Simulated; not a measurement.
# Mg2Ti2O6, r2SCAN +U: a self-consistent calculation at fixed positions

Program: an electronic-structure code (development build), plane waves with its own PAW datasets. The cell matches entry 9011261 of the Crystallography Open Database, at 0.963 times its volume per atom.

## Input

Lengths are in Å, energies in eV and positions fractional. Keys for the starting density, mixing and convergence are left out.

```yaml
crystal:
  lattice:
    - [2.49547211, 1.44076219, 4.5745599]
    - [-2.49547211, 1.44076219, 4.5745599]
    - [0.0, -2.88152437, 4.5745599]
  atoms:
    - { symbol: Mg, position: [0.3557, 0.3557, 0.3557] }
    - { symbol: Mg, position: [0.6443, 0.6443, 0.6443] }
    - { symbol: Ti, position: [0.1451, 0.1451, 0.1451] }
    - { symbol: Ti, position: [0.8549, 0.8549, 0.8549] }
    - { symbol: O, position: [0.56226, 0.9519, 0.22489] }
    - { symbol: O, position: [0.22489, 0.56226, 0.9519] }
    - { symbol: O, position: [0.9519, 0.22489, 0.56226] }
    - { symbol: O, position: [0.43774, 0.0481, 0.77511] }
    - { symbol: O, position: [0.77511, 0.43774, 0.0481] }
    - { symbol: O, position: [0.0481, 0.77511, 0.43774] }
kpoints:
  mp_grid: { grid: [5, 5, 5], shift: [0.0, 0.0, 0.0] }
magnetization:
  spin_polarized: true
scf:
  occupations: { method: gaussian, width: 0.1424 }
hamiltonian:
  pseudopotentials: { kind: paw }
  xc: r2scan
  hubbard:
    projectors: all-electron-ortho-atomic
    sites: [{ species: Ti, l: d, u_eff: 3.28 }]
basis:
  ecutwfc: 500
```

## Result

- Free energy: -12284.2586 eV per cell, -1228.4259 eV per atom (its zero depends on the PAW datasets)
- Energy extrapolated to zero smearing: -12284.2586 eV per cell
- Valence electrons: 80
- k-points at the start of the run: 23
- Spin: collinear, with every site's spin moment under 0.01 μB

Electrons near each atom are the smooth valence density's integral over a sphere (radii in Å: Mg 1.40, Ti 1.40, O 0.95). The spheres may overlap, only waves up to 11 Å⁻¹ are summed, and the values aren't ionic charges.

| Atom | Electrons |
|---|---|
| Mg 1 | 9.73 |
| Mg 2 | 9.73 |
| Ti 3 | 12.23 |
| Ti 4 | 12.23 |
| O 5 | 5.86 |
| O 6 | 5.86 |
| O 7 | 5.86 |
| O 8 | 5.86 |
| O 9 | 5.86 |
| O 10 | 5.86 |

Long-wave Fourier components of the smooth valence density, as its integral over the cell times exp(-iG·r), in electrons:

| h k l | d, Å | Re | Im |
|---|---|---|---|
| 1 1 1 | 4.575 | -3.94 | 0.00 |
| 0 0 1 | 4.123 | 2.75 | 0.00 |
| 0 1 0 | 4.123 | 2.75 | 0.00 |
| 1 0 0 | 4.123 | 2.75 | 0.00 |
| 0 1 1 | 3.657 | -11.0 | 0.00 |
| 1 0 1 | 3.657 | -11.0 | 0.00 |
| 1 1 0 | 3.657 | -11.0 | 0.00 |
| 1 1 2 | 2.687 | -20.8 | 0.00 |
| 1 2 1 | 2.687 | -20.8 | 0.00 |
| 2 1 1 | 2.687 | -20.8 | 0.00 |
| 1 0 -1 | 2.495 | 13.8 | 0.00 |
| 0 1 -1 | 2.495 | 13.8 | 0.00 |
| 1 -1 0 | 2.495 | 13.8 | 0.00 |
| 1 2 2 | 2.317 | -0.57 | 0.00 |

This state isn't known to be the ground state.
